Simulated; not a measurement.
# PtF6Zn, a composed functional: a self-consistent calculation at fixed positions

Program: an electronic-structure code (development build), plane waves with its own PAW datasets. The cell is strained, with displaced atoms. It was generated, and needn't be a real material.

## Input

Lengths are in Å, energies in eV and positions fractional. Keys for the starting density, mixing and convergence are left out.

```yaml
crystal:
  lattice:
    - [2.458521, 4.2252, 0.084657]
    - [-2.446449, 4.21823, 0.102991]
    - [-0.020984, -2.714259, 4.512932]
  atoms:
    - { symbol: Pt, position: [0.946755, 0.990392, 0.991198] }
    - { symbol: F, position: [0.261842, 0.613345, 0.736741] }
    - { symbol: F, position: [0.876874, 0.187246, 0.745394] }
    - { symbol: F, position: [0.641501, 0.860841, 0.702088] }
    - { symbol: F, position: [0.779795, 0.345544, 0.263294] }
    - { symbol: F, position: [0.148953, 0.76515, 0.275685] }
    - { symbol: F, position: [0.3128, 0.15209, 0.240319] }
    - { symbol: Zn, position: [0.510288, 0.46231, 0.485243] }
kpoints:
  mp_grid: { grid: [5, 5, 4], shift: [0.0, 0.5, 0.5] }
magnetization:
  spin_polarized: false
scf:
  occupations: { method: methfessel_paxton, width: 0.0101 }
  lower_state_search: "off"
hamiltonian:
  pseudopotentials: { kind: paw }
  xc: { exchange: r2scan, correlation: pbe }
basis:
  ecutwfc: 500
```

## Result

- Free energy: -20714.1622 eV per cell, -2589.2703 eV per atom (its zero depends on the PAW datasets)
- Energy extrapolated to zero smearing: -20714.1622 eV per cell
- Valence electrons: 72
- k-points at the start of the run: 50
- Spin: not polarised

Electrons near each atom are the smooth valence density's integral over a sphere (radii in Å: Pt 1.40, F 0.96, Zn 1.40). The spheres may overlap, only waves up to 11 Å⁻¹ are summed, and the values aren't ionic charges.

| Atom | Electrons |
|---|---|
| Pt 1 | 18.51 |
| F 2 | 6.77 |
| F 3 | 6.94 |
| F 4 | 6.91 |
| F 5 | 6.90 |
| F 6 | 6.87 |
| F 7 | 6.80 |
| Zn 8 | 12.34 |

Long-wave Fourier components of the smooth valence density, as the integral over the cell of the density times exp(-iG·r), in electrons:

| h k l | d, Å | Re | Im |
|---|---|---|---|
| 0 0 1 | 4.572 | 0.25 | -0.36 |
| 0 1 0 | 4.079 | 6.13 | -2.32 |
| 1 0 0 | 4.074 | 5.32 | 3.08 |
| 1 1 -1 | 3.983 | 7.01 | 2.34 |
| 1 1 0 | 3.666 | 27.5 | 5.84 |
| 1 0 -1 | 3.585 | 27.7 | 2.96 |
| 0 1 -1 | 3.558 | 27.1 | -1.72 |
| 0 1 1 | 2.703 | 11.0 | 2.33 |
| 1 0 1 | 2.688 | 10.8 | 1.18 |
| 1 1 -2 | 2.605 | 9.74 | -1.47 |
| 1 -1 0 | 2.452 | 6.26 | 3.96 |
| 2 1 -1 | 2.443 | 0.75 | 5.92 |
| 1 2 -1 | 2.437 | 1.54 | 3.98 |
| 1 1 1 | 2.348 | -3.24 | 1.70 |

This state isn't known to be the ground state.
